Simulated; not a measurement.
# V2Cl6, PBE with spin-orbit coupling: a self-consistent calculation at fixed positions

Program: an electronic-structure code (development build), plane waves with its own PAW datasets. The cell is strained, with displaced atoms. It was generated, and needn't be a real material.

## Input

Lengths are in Å, energies in eV and positions fractional. Keys for the starting density, mixing and convergence are left out.

```yaml
crystal:
  lattice:
    - [2.871658, 5.161307, -0.036758]
    - [-2.898508, 5.176809, -0.011341]
    - [-2.913994, 1.704068, 5.709041]
  atoms:
    - { symbol: V, position: [0.342609, 0.314029, 0.993379], spin: 2, spin_axis: [-0.48622, 0.75449, -0.44084] }
    - { symbol: V, position: [0.661799, 0.676412, 0.011184], spin: 2, spin_axis: [-0.48622, 0.75449, -0.44084] }
    - { symbol: Cl, position: [0.075034, 0.17572, 0.227053] }
    - { symbol: Cl, position: [0.733861, 0.853056, 0.221821] }
    - { symbol: Cl, position: [0.433615, 0.492637, 0.25176] }
    - { symbol: Cl, position: [0.910335, 0.839316, 0.752318] }
    - { symbol: Cl, position: [0.24486, 0.170318, 0.756116] }
    - { symbol: Cl, position: [0.591031, 0.497883, 0.763235] }
kpoints:
  mp_grid: { grid: [4, 4, 3], shift: [0.0, 0.0, 0.5] }
magnetization:
  noncollinear: true
  spin_orbit: true
scf:
  occupations: { method: fermi_dirac }
hamiltonian:
  pseudopotentials: { kind: paw_fr }
  xc: pbe
basis:
  ecutwfc: 420
```

## Result

- Free energy: -12311.5823 eV per cell, -1538.9478 eV per atom (its zero depends on the PAW datasets)
- Energy extrapolated to zero smearing: -12311.4979 eV per cell
- Valence electrons: 68
- k-points at the start of the run: 48
- Spin: spinor wavefunctions
- Total spin moment of the cell: about (-1.9, 3.0, -1.8) μB

Electrons near each atom are the smooth valence density's integral over a sphere (radii in Å: V 1.40, Cl 1.28). The spheres may overlap, only waves up to 11 Å⁻¹ are summed, and the values aren't ionic charges. The spin moments are the program's own, under a smooth weight round each atom that overlaps its neighbours', so an atom can show some of a neighbour's spin and they needn't add up to the total.

| Atom | Electrons | Spin moment (x, y, z), μB |
|---|---|---|
| V 1 | 12.23 | -0.82, 1.27, -0.74 |
| V 2 | 12.27 | -0.80, 1.24, -0.72 |
| Cl 3 | 6.25 | -0.02, 0.03, -0.01 |
| Cl 4 | 6.35 | -0.04, 0.06, -0.03 |
| Cl 5 | 6.23 | -0.01, 0.02, -0.01 |
| Cl 6 | 6.22 | -0.01, 0.01, -0.01 |
| Cl 7 | 6.27 | -0.02, 0.04, -0.02 |
| Cl 8 | 6.23 | -0.01, 0.02, -0.01 |

Long-wave Fourier components of the smooth valence density, as the integral over the cell of the density times exp(-iG·r), in electrons:

| h k l | d, Å | Re | Im |
|---|---|---|---|
| 0 0 1 | 5.704 | 24.8 | -0.14 |
| 1 1 0 | 4.961 | -11.3 | -0.58 |
| 0 1 1 | 4.847 | -7.66 | -0.29 |
| 1 0 0 | 4.807 | -11.8 | 1.28 |
| 1 1 1 | 4.406 | -12.5 | -0.93 |
| 1 0 -1 | 4.357 | -11.6 | -0.23 |
| 0 1 0 | 4.343 | -8.11 | -1.19 |
| 1 1 -1 | 3.311 | -9.08 | -0.43 |
| 0 1 2 | 3.269 | -5.16 | -1.07 |
| 1 0 1 | 3.239 | -8.05 | 1.43 |
| 1 2 1 | 2.965 | 4.93 | 0.76 |
| 2 1 0 | 2.951 | 6.05 | 0.15 |
| 1 -1 -1 | 2.885 | 6.87 | -0.65 |
| 0 0 2 | 2.852 | -3.10 | -1.57 |

This state isn't known to be the ground state.
